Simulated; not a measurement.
# Ag2S8W2K4, r2SCAN: a self-consistent calculation at fixed positions

Program: an electronic-structure code (development build), plane waves with its own PAW datasets. The cell is a known structure type with other elements put in, at an estimated volume. It was generated, and needn't be a real material.

## Input

Lengths are in Å, energies in eV and positions fractional. Keys for the starting density, mixing and convergence are left out.

```yaml
crystal:
  lattice:
    - [-5.755377, 0.0, 0.0]
    - [2.877688, 0.0, 11.130563]
    - [2.877688, 6.409747, 0.0]
  atoms:
    - { symbol: Ag, position: [0.625, 0.25, 0.25] }
    - { symbol: Ag, position: [0.375, 0.75, 0.75] }
    - { symbol: S, position: [0.752, 0.1296, 0.042] }
    - { symbol: S, position: [0.3776, 0.1296, 0.458] }
    - { symbol: S, position: [0.0804, 0.3704, 0.458] }
    - { symbol: S, position: [0.29, 0.3704, 0.042] }
    - { symbol: S, position: [0.248, 0.8704, 0.958] }
    - { symbol: S, position: [0.6224, 0.8704, 0.542] }
    - { symbol: S, position: [0.9196, 0.6296, 0.542] }
    - { symbol: S, position: [0.71, 0.6296, 0.958] }
    - { symbol: W, position: [0.125, 0.25, 0.25] }
    - { symbol: W, position: [0.875, 0.75, 0.75] }
    - { symbol: K, position: [0.057, 0.114, 0.75] }
    - { symbol: K, position: [0.693, 0.386, 0.75] }
    - { symbol: K, position: [0.943, 0.886, 0.25] }
    - { symbol: K, position: [0.307, 0.614, 0.25] }
kpoints:
  mp_grid: { grid: [4, 2, 3], shift: [0.5, 0.0, 0.0] }
magnetization:
  spin_polarized: false
scf:
  occupations: { method: fermi_dirac }
  lower_state_search: "off"
hamiltonian:
  pseudopotentials: { kind: paw }
  xc: r2scan
basis:
  ecutwfc: 500
```

## Result

- Free energy: -49432.7336 eV per cell, -3089.5458 eV per atom (its zero depends on the PAW datasets)
- Energy extrapolated to zero smearing: -49432.5695 eV per cell
- Valence electrons: 150
- k-points at the start of the run: 12
- Spin: not polarised

Electrons near each atom are the smooth valence density's integral over a sphere (radii in Å: Ag 1.40, S 1.32, W 1.40, K 1.40). The spheres may overlap, only waves up to 11 Å⁻¹ are summed, and the values aren't ionic charges.

| Atom | Electrons |
|---|---|
| Ag 1 | 18.18 |
| Ag 2 | 18.18 |
| S 3 | 5.46 |
| S 4 | 5.46 |
| S 5 | 5.46 |
| S 6 | 5.46 |
| S 7 | 5.46 |
| S 8 | 5.46 |
| S 9 | 5.46 |
| S 10 | 5.46 |
| W 11 | 12.86 |
| W 12 | 12.86 |
| K 13 | 7.83 |
| K 14 | 7.83 |
| K 15 | 7.83 |
| K 16 | 7.83 |

Long-wave Fourier components of the smooth valence density, as its integral over the cell times exp(-iG·r), in electrons:

| h k l | d, Å | Re | Im |
|---|---|---|---|
| 0 2 0 | 5.565 | -54.0 | 0.00 |
| 0 1 1 | 5.555 | -44.0 | 0.00 |
| 0 1 -1 | 5.555 | 44.0 | 0.00 |
| 1 0 -1 | 5.110 | -0.13 | 0.00 |
| 1 -1 -1 | 5.110 | 0.13 | 0.00 |
| 1 0 0 | 5.110 | -0.13 | 0.00 |
| 1 -1 0 | 5.110 | -0.13 | 0.00 |
| 1 1 0 | 4.286 | 10.8 | 0.00 |
| 1 1 -1 | 4.286 | -10.8 | 0.00 |
| 1 -2 0 | 4.286 | 10.8 | 0.00 |
| 1 -2 -1 | 4.286 | 10.8 | 0.00 |
| 1 2 -1 | 3.396 | 5.66 | 0.00 |
| 1 -3 -1 | 3.396 | -5.66 | 0.00 |
| 1 2 0 | 3.396 | 5.66 | 0.00 |

This state isn't known to be the ground state.
